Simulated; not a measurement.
# Ni2P2Ce, a composed functional: a self-consistent calculation at fixed positions

Program: an electronic-structure code (development build), plane waves with its own PAW datasets. The cell is a known structure type with other elements put in, then strained and with its atoms displaced. It was generated, and needn't be a real material.

## Input

Lengths are in Å, energies in eV and positions fractional. Keys for the starting density, mixing and convergence are left out.

```yaml
crystal:
  lattice:
    - [0.147161, 4.054785, 0.030036]
    - [3.951788, 0.147161, -0.060465]
    - [2.122095, 2.064899, -4.701102]
  atoms:
    - { symbol: Ni, position: [0.71215, 0.248475, 0.484244] }
    - { symbol: Ni, position: [0.201385, 0.736876, 0.516915] }
    - { symbol: P, position: [0.383867, 0.310172, 0.268136] }
    - { symbol: P, position: [0.650787, 0.558447, 0.776113] }
    - { symbol: Ce, position: [0.984755, 0.028188, 0.949667] }
kpoints:
  mp_grid: { grid: [5, 5, 4], shift: [0.0, 0.0, 0.5] }
magnetization:
  spin_polarized: false
scf:
  occupations: { method: methfessel_paxton, width: 0.0269 }
  lower_state_search: standard
hamiltonian:
  pseudopotentials: { kind: paw }
  xc: { exchange: r2scan, correlation: pbesol }
basis:
  ecutwfc: 500
```

## Result

- Free energy: -19826.3408 eV per cell, -3965.2682 eV per atom (its zero depends on the PAW datasets)
- Energy extrapolated to zero smearing: -19826.3407 eV per cell
- Valence electrons: 58
- k-points at the start of the run: 50
- Spin: not polarised

Electrons near each atom are the smooth valence density's integral over a sphere (radii in Å: Ni 1.38, P 1.39, Ce 1.40). The spheres may overlap, only waves up to 11 Å⁻¹ are summed, and the values aren't ionic charges.

| Atom | Electrons |
|---|---|
| Ni 1 | 18.09 |
| Ni 2 | 18.19 |
| P 3 | 5.29 |
| P 4 | 5.22 |
| Ce 5 | 9.51 |

Long-wave Fourier components of the smooth valence density, as the integral over the cell of the density times exp(-iG·r), in electrons:

| h k l | d, Å | Re | Im |
|---|---|---|---|
| 0 0 1 | 4.684 | -24.1 | 2.56 |
| 1 0 0 | 3.737 | 3.73 | 1.31 |
| 1 0 1 | 3.692 | 3.82 | 4.05 |
| 0 1 1 | 3.675 | 0.55 | -0.28 |
| 0 1 0 | 3.593 | 1.54 | -2.58 |
| 1 1 1 | 2.934 | -18.1 | -6.81 |
| 1 -1 0 | 2.725 | -19.5 | -6.32 |
| 1 1 2 | 2.499 | 26.2 | 9.19 |
| 1 0 -1 | 2.492 | 1.37 | -1.53 |
| 0 1 2 | 2.486 | 8.42 | 1.69 |
| 1 1 0 | 2.474 | 26.2 | 7.40 |
| 1 0 2 | 2.452 | -0.74 | 0.35 |
| 0 1 -1 | 2.411 | 6.89 | -0.46 |
| 1 -1 -1 | 2.390 | 25.9 | 5.45 |

This state isn't known to be the ground state. Spin polarisation was switched off, and a magnetic state may lie much lower.
